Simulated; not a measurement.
# PdCoO2, PBE +U: a self-consistent calculation at fixed positions

Program: an electronic-structure code (development build), plane waves with its own PAW datasets. The cell matches entry 4515175 of the Crystallography Open Database, at 1.020 times its volume per atom.

## Input

Lengths are in Å, energies in eV and positions fractional. Keys for the starting density, mixing and convergence are left out.

```yaml
crystal:
  lattice:
    - [1.43169105, 0.82658645, 5.99850873]
    - [-1.43169105, 0.82658645, 5.99850873]
    - [0.0, -1.6531729, 5.99850873]
  atoms:
    - { symbol: Pd, position: [0.0, 0.0, 0.0], spin: 1.0 }
    - { symbol: Co, position: [0.5, 0.5, 0.5], spin: -3.0 }
    - { symbol: O, position: [0.11215, 0.11215, 0.11215] }
    - { symbol: O, position: [0.88785, 0.88785, 0.88785] }
kpoints:
  mp_grid: { grid: [7, 7, 7], shift: [0.0, 0.0, 0.0] }
magnetization:
  spin_polarized: true
scf:
  occupations: { method: fermi_dirac, width: 0.076 }
hamiltonian:
  pseudopotentials: { kind: paw }
  xc: pbe
  hubbard:
    projectors: all-electron-ortho-atomic
    sites:
      - { species: Co, l: d, u: 5.95, j: 0.48 }
      - { species: Pd, l: d, u: 3.28, j: 0.54 }
basis:
  ecutwfc: 420
```

## Result

- Free energy: -13228.5205 eV per cell, -3307.1301 eV per atom (its zero depends on the PAW datasets)
- Energy extrapolated to zero smearing: -13228.5107 eV per cell
- Valence electrons: 47
- k-points at the start of the run: 172 (the crystal's symmetry wasn't imposed)
- Spin: collinear
- Total spin moment of the cell: about -0.2 μB

Electrons near each atom are the smooth valence density's integral over a sphere (radii in Å: Pd 1.40, Co 1.39, O 0.95). The spheres may overlap, only waves up to 11 Å⁻¹ are summed, and the values aren't ionic charges. The spin moments are the program's own, from other spheres that don't overlap.

| Atom | Electrons | Spin moment, μB |
|---|---|---|
| Pd 1 | 17.37 | -0.15 |
| Co 2 | 17.72 | -0.03 |
| O 3 | 5.72 | 0.00 |
| O 4 | 5.72 | 0.00 |

Long-wave Fourier components of the smooth valence density, as its integral over the cell times exp(-iG·r), in electrons:

| h k l | d, Å | Re | Im |
|---|---|---|---|
| 1 1 1 | 5.998 | -5.27 | 0.00 |
| 2 2 2 | 2.999 | 20.0 | 0.00 |
| 0 1 0 | 2.457 | 4.21 | 0.00 |
| 1 0 0 | 2.457 | 4.21 | 0.00 |
| 0 0 1 | 2.457 | 4.21 | 0.00 |
| 0 1 1 | 2.391 | 21.4 | 0.00 |
| 1 0 1 | 2.391 | 21.4 | 0.00 |
| 1 1 0 | 2.391 | 21.4 | 0.00 |
| 1 2 1 | 2.172 | 12.2 | 0.00 |
| 2 1 1 | 2.172 | 12.2 | 0.00 |
| 1 1 2 | 2.172 | 12.2 | 0.00 |
| 1 2 2 | 2.042 | -7.75 | 0.00 |
| 2 1 2 | 2.042 | -7.75 | 0.00 |
| 2 2 1 | 2.042 | -7.75 | 0.00 |

This state isn't known to be the ground state.
